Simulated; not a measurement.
# ZnWF6La2, BLYP: a self-consistent calculation at fixed positions

Program: an electronic-structure code (development build), plane waves with its own PAW datasets. The cell is a known structure type with other elements put in, then strained and with its atoms displaced. It was generated, and needn't be a real material.

## Input

Lengths are in Å, energies in eV and positions fractional. Keys for the starting density, mixing and convergence are left out.

```yaml
crystal:
  lattice:
    - [-0.021583, 4.242851, 4.273241]
    - [4.210977, -0.019279, 4.270937]
    - [4.237055, 4.266625, -0.045356]
  atoms:
    - { symbol: Zn, position: [0.500704, 0.491308, 0.49961] }
    - { symbol: W, position: [0.010115, 0.996141, 0.99172] }
    - { symbol: F, position: [0.700647, 0.283961, 0.308401] }
    - { symbol: F, position: [0.278843, 0.670514, 0.295934] }
    - { symbol: F, position: [0.28672, 0.732679, 0.725409] }
    - { symbol: F, position: [0.73196, 0.261185, 0.71172] }
    - { symbol: F, position: [0.280068, 0.263457, 0.728213] }
    - { symbol: F, position: [0.682357, 0.760327, 0.254147] }
    - { symbol: La, position: [0.260695, 0.238968, 0.26644] }
    - { symbol: La, position: [0.73195, 0.77781, 0.736485] }
kpoints:
  mp_grid: { grid: [4, 4, 4], shift: [0.0, 0.5, 0.0] }
magnetization:
  spin_polarized: false
scf:
  occupations: { method: cold, width: 0.0495 }
  lower_state_search: "off"
hamiltonian:
  pseudopotentials: { kind: paw }
  xc: blyp
basis:
  ecutwfc: 420
```

## Result

- Free energy: -31140.1396 eV per cell, -3114.0140 eV per atom (its zero depends on the PAW datasets)
- Energy extrapolated to zero smearing: -31140.1396 eV per cell
- Valence electrons: 90
- k-points at the start of the run: 32
- Spin: not polarised

Electrons near each atom are the smooth valence density's integral over a sphere (radii in Å: Zn 1.40, W 1.40, F 0.96, La 1.40). The spheres may overlap, only waves up to 11 Å⁻¹ are summed, and the values aren't ionic charges.

| Atom | Electrons |
|---|---|
| Zn 1 | 13.27 |
| W 2 | 12.18 |
| F 3 | 6.83 |
| F 4 | 6.76 |
| F 5 | 6.73 |
| F 6 | 6.74 |
| F 7 | 6.74 |
| F 8 | 6.72 |
| La 9 | 8.15 |
| La 10 | 8.15 |

Long-wave Fourier components of the smooth valence density, as its integral over the cell times exp(-iG·r), in electrons:

| h k l | d, Å | Re | Im |
|---|---|---|---|
| 0 0 1 | 4.961 | -8.35 | 0.85 |
| 1 0 0 | 4.924 | -9.78 | -1.20 |
| 0 1 0 | 4.920 | -3.27 | -1.05 |
| 1 1 1 | 4.891 | -4.94 | -0.84 |
| 1 1 0 | 4.294 | 19.9 | 2.01 |
| 1 0 1 | 4.264 | 20.4 | 1.59 |
| 0 1 1 | 4.235 | 20.6 | 5.96 |
| 0 1 -1 | 3.041 | 14.9 | -0.30 |
| 1 0 -1 | 3.032 | 15.5 | -2.77 |
| 2 1 1 | 3.011 | 15.1 | -4.25 |
| 1 1 2 | 3.006 | 14.7 | 3.11 |
| 1 -1 0 | 3.003 | 14.4 | 2.97 |
| 1 2 1 | 2.998 | 13.0 | 5.81 |
| 1 1 -1 | 2.600 | -4.51 | -2.20 |

This state isn't known to be the ground state.
